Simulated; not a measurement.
# TmAs2O6, PBE: a self-consistent calculation at fixed positions

Program: an electronic-structure code (development build), plane waves with its own PAW datasets. The cell is a known structure type with other elements put in, then strained and with its atoms displaced. It was generated, and needn't be a real material.

## Input

Lengths are in Å, energies in eV and positions fractional. Keys for the starting density, mixing and convergence are left out.

```yaml
crystal:
  lattice:
    - [2.42084, 4.258158, 0.15917]
    - [-2.45425, 4.277447, 0.169436]
    - [-0.010448, 0.193086, 5.008208]
  atoms:
    - { symbol: Tm, position: [0.978826, 0.013419, 0.997715] }
    - { symbol: As, position: [0.322343, 0.32825, 0.501738] }
    - { symbol: As, position: [0.654755, 0.683538, 0.488833] }
    - { symbol: O, position: [0.382815, 0.609143, 0.304031] }
    - { symbol: O, position: [0.993365, 0.382645, 0.299326] }
    - { symbol: O, position: [0.632266, 0.003176, 0.287154] }
    - { symbol: O, position: [0.998949, 0.628269, 0.681414] }
    - { symbol: O, position: [0.616635, 0.371118, 0.695262] }
    - { symbol: O, position: [0.378084, 0.990235, 0.692182] }
kpoints:
  mp_grid: { grid: [4, 4, 4], shift: [0.0, 0.0, 0.0] }
magnetization:
  spin_polarized: false
scf:
  occupations: { method: fermi_dirac }
  lower_state_search: "off"
hamiltonian:
  pseudopotentials: { kind: paw }
  xc: pbe
basis:
  ecutwfc: 420
```

## Result

- Free energy: -26027.9268 eV per cell, -2891.9919 eV per atom (its zero depends on the PAW datasets)
- Energy extrapolated to zero smearing: -26027.7301 eV per cell
- Valence electrons: 89
- k-points at the start of the run: 36
- Spin: not polarised

Electrons near each atom are the smooth valence density's integral over a sphere (radii in Å: Tm 1.40, As 1.40, O 0.95). The spheres may overlap, only waves up to 11 Å⁻¹ are summed, and the values aren't ionic charges.

| Atom | Electrons |
|---|---|
| Tm 1 | 20.94 |
| As 2 | 16.47 |
| As 3 | 16.37 |
| O 4 | 5.84 |
| O 5 | 5.81 |
| O 6 | 5.87 |
| O 7 | 5.83 |
| O 8 | 5.79 |
| O 9 | 5.91 |

Long-wave Fourier components of the smooth valence density, as its integral over the cell times exp(-iG·r), in electrons:

| h k l | d, Å | Re | Im |
|---|---|---|---|
| 0 0 1 | 4.997 | -16.1 | -0.92 |
| 1 1 0 | 4.258 | 1.69 | 1.30 |
| 0 1 0 | 4.245 | 3.45 | -1.19 |
| 1 0 0 | 4.217 | 2.08 | 2.11 |
| 1 1 1 | 3.372 | 29.1 | 1.83 |
| 0 1 1 | 3.304 | 28.0 | -1.08 |
| 1 0 1 | 3.280 | 28.9 | 3.53 |
| 0 1 -1 | 3.171 | 26.7 | -3.04 |
| 1 0 -1 | 3.169 | 25.8 | 2.88 |
| 1 1 -1 | 3.125 | 28.7 | 0.19 |
| 0 0 2 | 2.498 | 13.3 | -0.12 |
| 1 2 0 | 2.461 | 20.5 | -1.30 |
| 2 1 0 | 2.445 | 19.0 | 3.89 |
| 1 -1 0 | 2.438 | 19.9 | 4.76 |

This state isn't known to be the ground state.
